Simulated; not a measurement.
# Pt4Ba2Ag8, PBE: a self-consistent calculation at fixed positions

Program: an electronic-structure code (development build), plane waves with its own PAW datasets. The cell is a known structure type with other elements put in, at an estimated volume. It was generated, and needn't be a real material.

## Input

Lengths are in Å, energies in eV and positions fractional. Keys for the starting density, mixing and convergence are left out.

```yaml
crystal:
  lattice:
    - [7.963632, 0.0, 0.0]
    - [0.0, 7.963632, 0.0]
    - [0.0, 0.0, 4.244785]
  atoms:
    - { symbol: Pt, position: [0.27762, 0.27762, 0.0] }
    - { symbol: Pt, position: [0.22238, 0.77762, 0.5] }
    - { symbol: Pt, position: [0.72238, 0.72238, 0.0] }
    - { symbol: Pt, position: [0.77762, 0.22238, 0.5] }
    - { symbol: Ba, position: [0.0, 0.0, 0.0] }
    - { symbol: Ba, position: [0.5, 0.5, 0.5] }
    - { symbol: Ag, position: [0.84349, 0.4097, 0.0] }
    - { symbol: Ag, position: [0.0903, 0.34349, 0.5] }
    - { symbol: Ag, position: [0.15651, 0.5903, 0.0] }
    - { symbol: Ag, position: [0.9097, 0.65651, 0.5] }
    - { symbol: Ag, position: [0.34349, 0.0903, 0.5] }
    - { symbol: Ag, position: [0.5903, 0.15651, 0.0] }
    - { symbol: Ag, position: [0.65651, 0.9097, 0.5] }
    - { symbol: Ag, position: [0.4097, 0.84349, 0.0] }
kpoints:
  mp_grid: { grid: [3, 3, 4], shift: [0.0, 0.0, 0.0] }
magnetization:
  spin_polarized: false
scf:
  occupations: { method: fermi_dirac, width: 0.0483 }
  lower_state_search: "off"
hamiltonian:
  pseudopotentials: { kind: paw }
  xc: pbe
basis:
  ecutwfc: 420
```

## Result

- Free energy: -122717.2559 eV per cell, -8765.5183 eV per atom (its zero depends on the PAW datasets)
- Energy extrapolated to zero smearing: -122717.2403 eV per cell
- Valence electrons: 244
- k-points at the start of the run: 9
- Spin: not polarised

Electrons near each atom are the smooth valence density's integral over a sphere (radii in Å: Pt 1.40, Ba 1.40, Ag 1.40). The spheres may overlap, only waves up to 11 Å⁻¹ are summed, and the values aren't ionic charges.

| Atom | Electrons |
|---|---|
| Pt 1 | 17.11 |
| Pt 2 | 17.11 |
| Pt 3 | 17.11 |
| Pt 4 | 17.11 |
| Ba 5 | 7.44 |
| Ba 6 | 7.44 |
| Ag 7 | 18.23 |
| Ag 8 | 18.23 |
| Ag 9 | 18.23 |
| Ag 10 | 18.23 |
| Ag 11 | 18.23 |
| Ag 12 | 18.23 |
| Ag 13 | 18.23 |
| Ag 14 | 18.23 |

Long-wave Fourier components of the smooth valence density, as its integral over the cell times exp(-iG·r), in electrons:

| h k l | d, Å | Re | Im |
|---|---|---|---|
| 1 1 0 | 5.631 | -46.6 | 0.00 |
| 1 -1 0 | 5.631 | -46.6 | 0.00 |
| 0 2 0 | 3.982 | -38.0 | 0.00 |
| 2 0 0 | 3.982 | -38.0 | 0.00 |
| 0 1 1 | 3.746 | -15.9 | 0.00 |
| 0 1 -1 | 3.746 | -15.9 | 0.00 |
| 1 0 1 | 3.746 | -15.9 | 0.00 |
| 1 0 -1 | 3.746 | -15.9 | 0.00 |
| 1 2 0 | 3.561 | 2.26 | 0.00 |
| 1 -2 0 | 3.561 | -2.26 | 0.00 |
| 2 1 0 | 3.561 | 2.26 | 0.00 |
| 2 -1 0 | 3.561 | -2.26 | 0.00 |
| 1 1 1 | 3.390 | 2.10 | 0.00 |
| 1 1 -1 | 3.390 | 2.10 | 0.00 |

This state isn't known to be the ground state.
